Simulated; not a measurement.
# PtCs2Br6, r2SCAN: a self-consistent calculation at fixed positions

Program: an electronic-structure code (development build), plane waves with its own PAW datasets. The cell is a known structure type with other elements put in, at an estimated volume. It was generated, and needn't be a real material.

## Input

Lengths are in Å, energies in eV and positions fractional. Keys for the starting density, mixing and convergence are left out.

```yaml
crystal:
  lattice:
    - [0.0, 5.343899, 5.343899]
    - [5.343899, 0.0, 5.343899]
    - [5.343899, 5.343899, 0.0]
  atoms:
    - { symbol: Pt, position: [0.0, 0.0, 0.0] }
    - { symbol: Cs, position: [0.25, 0.25, 0.25] }
    - { symbol: Cs, position: [0.75, 0.75, 0.75] }
    - { symbol: Br, position: [0.77, 0.23, 0.23] }
    - { symbol: Br, position: [0.23, 0.77, 0.23] }
    - { symbol: Br, position: [0.23, 0.77, 0.77] }
    - { symbol: Br, position: [0.77, 0.23, 0.77] }
    - { symbol: Br, position: [0.23, 0.23, 0.77] }
    - { symbol: Br, position: [0.77, 0.77, 0.23] }
kpoints:
  mp_grid: { grid: [3, 3, 3], shift: [0.0, 0.0, 0.0] }
magnetization:
  spin_polarized: false
scf:
  occupations: { method: methfessel_paxton, width: 0.0164 }
  lower_state_search: "off"
hamiltonian:
  pseudopotentials: { kind: paw }
  xc: r2scan
basis:
  ecutwfc: 500
```

## Result

- Free energy: -40676.8627 eV per cell, -4519.6514 eV per atom (its zero depends on the PAW datasets)
- Energy extrapolated to zero smearing: -40676.8627 eV per cell
- Valence electrons: 78
- k-points at the start of the run: 4
- Spin: not polarised

Electrons near each atom are the smooth valence density's integral over a sphere (radii in Å: Pt 1.40, Cs 1.40, Br 1.40). The spheres may overlap, only waves up to 11 Å⁻¹ are summed, and the values aren't ionic charges.

| Atom | Electrons |
|---|---|
| Pt 1 | 17.10 |
| Cs 2 | 6.68 |
| Cs 3 | 6.68 |
| Br 4 | 6.13 |
| Br 5 | 6.13 |
| Br 6 | 6.13 |
| Br 7 | 6.13 |
| Br 8 | 6.13 |
| Br 9 | 6.13 |

Long-wave Fourier components of the smooth valence density, as its integral over the cell times exp(-iG·r), in electrons:

| h k l | d, Å | Re | Im |
|---|---|---|---|
| 1 1 1 | 6.171 | 20.0 | 0.00 |
| 0 0 1 | 6.171 | 20.0 | 0.00 |
| 0 1 0 | 6.171 | 20.0 | 0.00 |
| 1 0 0 | 6.171 | 20.0 | 0.00 |
| 0 1 1 | 5.344 | 13.7 | 0.00 |
| 1 0 1 | 5.344 | 13.7 | 0.00 |
| 1 1 0 | 5.344 | 13.7 | 0.00 |
| 1 2 1 | 3.779 | 13.7 | 0.00 |
| 2 1 1 | 3.779 | 13.7 | 0.00 |
| 0 1 -1 | 3.779 | 13.7 | 0.00 |
| 1 0 -1 | 3.779 | 13.7 | 0.00 |
| 1 1 2 | 3.779 | 13.7 | 0.00 |
| 1 -1 0 | 3.779 | 13.7 | 0.00 |
| 0 2 1 | 3.223 | 10.6 | 0.00 |

This state isn't known to be the ground state.
